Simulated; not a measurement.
# Se4Sn2Tl2, PBE: a self-consistent calculation at fixed positions

Program: an electronic-structure code (development build), plane waves with its own PAW datasets. The cell is a known structure type with other elements put in, then strained and with its atoms displaced. It was generated, and needn't be a real material.

## Input

Lengths are in Å, energies in eV and positions fractional. Keys for the starting density, mixing and convergence are left out.

```yaml
crystal:
  lattice:
    - [-3.948609, 4.106145, 3.500885]
    - [4.020699, -3.993992, 3.453814]
    - [3.881194, 3.926577, -3.369115]
  atoms:
    - { symbol: Se, position: [0.650047, 0.168398, 0.835003] }
    - { symbol: Se, position: [0.174051, 0.333079, 0.497067] }
    - { symbol: Se, position: [0.340342, 0.850577, 0.170131] }
    - { symbol: Se, position: [0.828061, 0.663989, 0.498965] }
    - { symbol: Sn, position: [0.246325, 0.239911, 0.988924] }
    - { symbol: Sn, position: [0.768601, 0.774053, 0.012515] }
    - { symbol: Tl, position: [0.764851, 0.264311, 0.504997] }
    - { symbol: Tl, position: [0.250805, 0.74062, 0.505649] }
kpoints:
  mp_grid: { grid: [4, 4, 3], shift: [0.5, 0.0, 0.5] }
magnetization:
  spin_polarized: false
scf:
  occupations: { method: fermi_dirac }
  lower_state_search: "off"
hamiltonian:
  pseudopotentials: { kind: paw }
  xc: pbe
basis:
  ecutwfc: 420
```

## Result

- Free energy: -56812.4225 eV per cell, -7101.5528 eV per atom (its zero depends on the PAW datasets)
- Energy extrapolated to zero smearing: -56812.3657 eV per cell
- Valence electrons: 118
- k-points at the start of the run: 24
- Spin: not polarised

Electrons near each atom are the smooth valence density's integral over a sphere (radii in Å: Se 1.40, Sn 1.40, Tl 1.40). The spheres may overlap, only waves up to 11 Å⁻¹ are summed, and the values aren't ionic charges.

| Atom | Electrons |
|---|---|
| Se 1 | 15.01 |
| Se 2 | 15.04 |
| Se 3 | 14.99 |
| Se 4 | 15.03 |
| Sn 5 | 11.91 |
| Sn 6 | 11.90 |
| Tl 7 | 11.51 |
| Tl 8 | 11.51 |

Long-wave Fourier components of the smooth valence density, as its integral over the cell times exp(-iG·r), in electrons:

| h k l | d, Å | Re | Im |
|---|---|---|---|
| 1 -1 0 | 5.681 | -11.2 | -2.15 |
| 0 0 1 | 5.582 | -12.2 | 0.01 |
| 1 0 0 | 5.342 | -0.25 | -0.68 |
| 0 1 0 | 5.275 | 1.85 | -1.11 |
| 0 1 -1 | 5.172 | 3.67 | 0.51 |
| 1 0 -1 | 5.164 | -1.60 | 0.81 |
| 1 -1 1 | 4.014 | 12.3 | -2.14 |
| 1 -1 -1 | 3.950 | 10.7 | -0.96 |
| 1 1 -1 | 3.475 | 14.0 | 1.48 |
| 2 -1 0 | 3.226 | 36.2 | 1.08 |
| 1 0 1 | 3.215 | -31.5 | -0.46 |
| 0 1 1 | 3.184 | 37.9 | -1.65 |
| 1 -2 0 | 3.181 | -30.2 | -1.11 |
| 1 -2 1 | 3.174 | 33.0 | 1.30 |

This state isn't known to be the ground state.
